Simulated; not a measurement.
# CuCrS2, PBEsol with spin-orbit coupling: a self-consistent calculation at fixed positions

Program: an electronic-structure code (development build), plane waves with its own PAW datasets. The cell is strained, with displaced atoms. It was generated, and needn't be a real material.

## Input

Lengths are in Å, energies in eV and positions fractional. Keys for the starting density, mixing and convergence are left out.

```yaml
crystal:
  lattice:
    - [1.754397, 3.032643, 0.001621]
    - [-1.743365, 3.026274, -0.00399]
    - [0.00635, -2.022083, 6.266883]
  atoms:
    - { symbol: Cu, position: [0.173443, 0.095586, 0.435095], spin: 1, spin_axis: [0.50075, 0.86559, 0.00046] }
    - { symbol: Cr, position: [0.962488, 0.015578, 0.00458], spin: 3, spin_axis: [0.50075, 0.86559, 0.00046] }
    - { symbol: S, position: [0.305137, 0.371383, 0.820715] }
    - { symbol: S, position: [0.737961, 0.788302, 0.176261] }
kpoints:
  mp_grid: { grid: [6, 6, 3], shift: [0.0, 0.0, 0.5] }
magnetization:
  noncollinear: true
  spin_orbit: true
scf:
  occupations: { method: fermi_dirac }
hamiltonian:
  pseudopotentials: { kind: paw_fr }
  xc: pbesol
basis:
  ecutwfc: 420
```

## Result

- Free energy: -11708.6269 eV per cell, -2927.1567 eV per atom (its zero depends on the PAW datasets)
- Energy extrapolated to zero smearing: -11708.5955 eV per cell
- Valence electrons: 45
- k-points at the start of the run: 108
- Spin: spinor wavefunctions
- Total spin moment of the cell: about (1.3, 2.2, 0.0) μB

Electrons near each atom are the smooth valence density's integral over a sphere (radii in Å: Cu 1.40, Cr 1.40, S 1.32). The spheres may overlap, only waves up to 11 Å⁻¹ are summed, and the values aren't ionic charges. The spin moments are the program's own, under a smooth weight round each atom that overlaps its neighbours', so an atom can show some of a neighbour's spin and they needn't add up to the total.

| Atom | Electrons | Spin moment (x, y, z), μB |
|---|---|---|
| Cu 1 | 18.27 | 0.03, 0.05, 0.00 |
| Cr 2 | 14.21 | 1.05, 1.81, 0.00 |
| S 3 | 5.55 | 0.06, 0.10, 0.00 |
| S 4 | 5.68 | 0.07, 0.12, 0.00 |

Long-wave Fourier components of the smooth valence density, as the integral over the cell of the density times exp(-iG·r), in electrons:

| h k l | d, Å | Re | Im |
|---|---|---|---|
| 0 0 1 | 6.266 | 0.66 | -7.30 |
| 0 0 2 | 3.133 | 16.3 | 10.2 |
| 1 0 0 | 2.996 | 14.8 | -10.5 |
| 1 1 -1 | 2.991 | 16.6 | 14.1 |
| 0 1 0 | 2.985 | 20.1 | -8.47 |
| 1 0 -1 | 2.885 | 3.12 | 17.4 |
| 1 1 0 | 2.883 | 3.90 | -10.3 |
| 0 1 -1 | 2.882 | -2.62 | 13.8 |
| 1 0 1 | 2.552 | 0.63 | 9.78 |
| 1 1 -2 | 2.547 | 0.02 | -8.29 |
| 0 1 1 | 2.540 | -2.47 | 0.19 |
| 0 1 -2 | 2.360 | 8.17 | -12.0 |
| 1 0 -2 | 2.358 | 1.29 | -9.47 |
| 1 1 1 | 2.358 | 2.13 | 14.6 |

This state isn't known to be the ground state.
